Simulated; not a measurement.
# SeRb2Cl6, r2SCAN: a self-consistent calculation at fixed positions

Program: an electronic-structure code (development build), plane waves with its own PAW datasets. The cell is a slab in vacuum. It was generated, and needn't be a real material.

## Input

Lengths are in Å, energies in eV and positions fractional. Keys for the starting density, mixing and convergence are left out.

```yaml
crystal:
  lattice:
    - [7.145693, 0.0, 0.0]
    - [-3.517829, -6.203249, 0.0]
    - [0.0, 0.0, 21.69197475]
  atoms:
    - { symbol: Se, position: [0.72111, 0.299722, 0.60815001] }
    - { symbol: Rb, position: [0.745131, 0.318061, 0.39488643] }
    - { symbol: Rb, position: [0.057432, 0.972068, 0.54768101] }
    - { symbol: Cl, position: [0.012824, 0.441198, 0.54321334] }
    - { symbol: Cl, position: [0.197828, 0.810667, 0.39184999] }
    - { symbol: Cl, position: [0.7361, 0.809117, 0.39793329] }
    - { symbol: Cl, position: [0.556026, 0.509273, 0.53141877] }
    - { symbol: Cl, position: [0.203901, 0.305325, 0.40823169] }
    - { symbol: Cl, position: [0.555622, 0.974645, 0.54351322] }
kpoints:
  mp_grid: { grid: [3, 3, 1], shift: [0.0, 0.0, 0.0] }
magnetization:
  spin_polarized: false
scf:
  occupations: { method: gaussian, width: 0.0114 }
  lower_state_search: "off"
hamiltonian:
  pseudopotentials: { kind: paw }
  xc: r2scan
efield:
  axis: 3
  dipole_correction: true
basis:
  ecutwfc: 500
```

## Result

- Free energy: -18541.0007 eV per cell, -2060.1112 eV per atom (its zero depends on the PAW datasets)
- Energy extrapolated to zero smearing: -18540.9988 eV per cell
- Valence electrons: 76
- k-points at the start of the run: 5
- Spin: not polarised

Electrons near each atom are the smooth valence density's integral over a sphere (radii in Å: Se 1.40, Rb 1.40, Cl 1.28). The spheres may overlap, only waves up to 11 Å⁻¹ are summed, and the values aren't ionic charges.

| Atom | Electrons |
|---|---|
| Se 1 | 14.70 |
| Rb 2 | 7.43 |
| Rb 3 | 7.43 |
| Cl 4 | 6.09 |
| Cl 5 | 5.99 |
| Cl 6 | 5.98 |
| Cl 7 | 6.07 |
| Cl 8 | 6.00 |
| Cl 9 | 6.05 |

Long-wave Fourier components of the smooth valence density, as the integral over the cell of the density times exp(-iG·r), in electrons:

| h k l | d, Å | Re | Im |
|---|---|---|---|
| 0 0 1 | 21.692 | -64.6 | -0.20 |
| 0 0 2 | 10.846 | 35.8 | -1.90 |
| 0 0 3 | 7.231 | -2.85 | 6.88 |
| 1 0 0 | 6.216 | 1.58 | 16.7 |
| 0 1 0 | 6.203 | -3.69 | -14.0 |
| 1 -1 0 | 6.168 | -11.7 | -7.28 |
| 1 0 1 | 5.975 | -9.11 | -15.5 |
| 1 0 -1 | 5.975 | 6.42 | -10.6 |
| 0 1 1 | 5.964 | 11.2 | 9.40 |
| 0 1 -1 | 5.964 | -5.35 | 12.7 |
| 1 -1 1 | 5.933 | 11.6 | -1.49 |
| 1 -1 -1 | 5.933 | 5.19 | 12.3 |
| 0 0 4 | 5.423 | -20.7 | -13.1 |
| 1 0 2 | 5.393 | 12.7 | 7.53 |

This state isn't known to be the ground state.
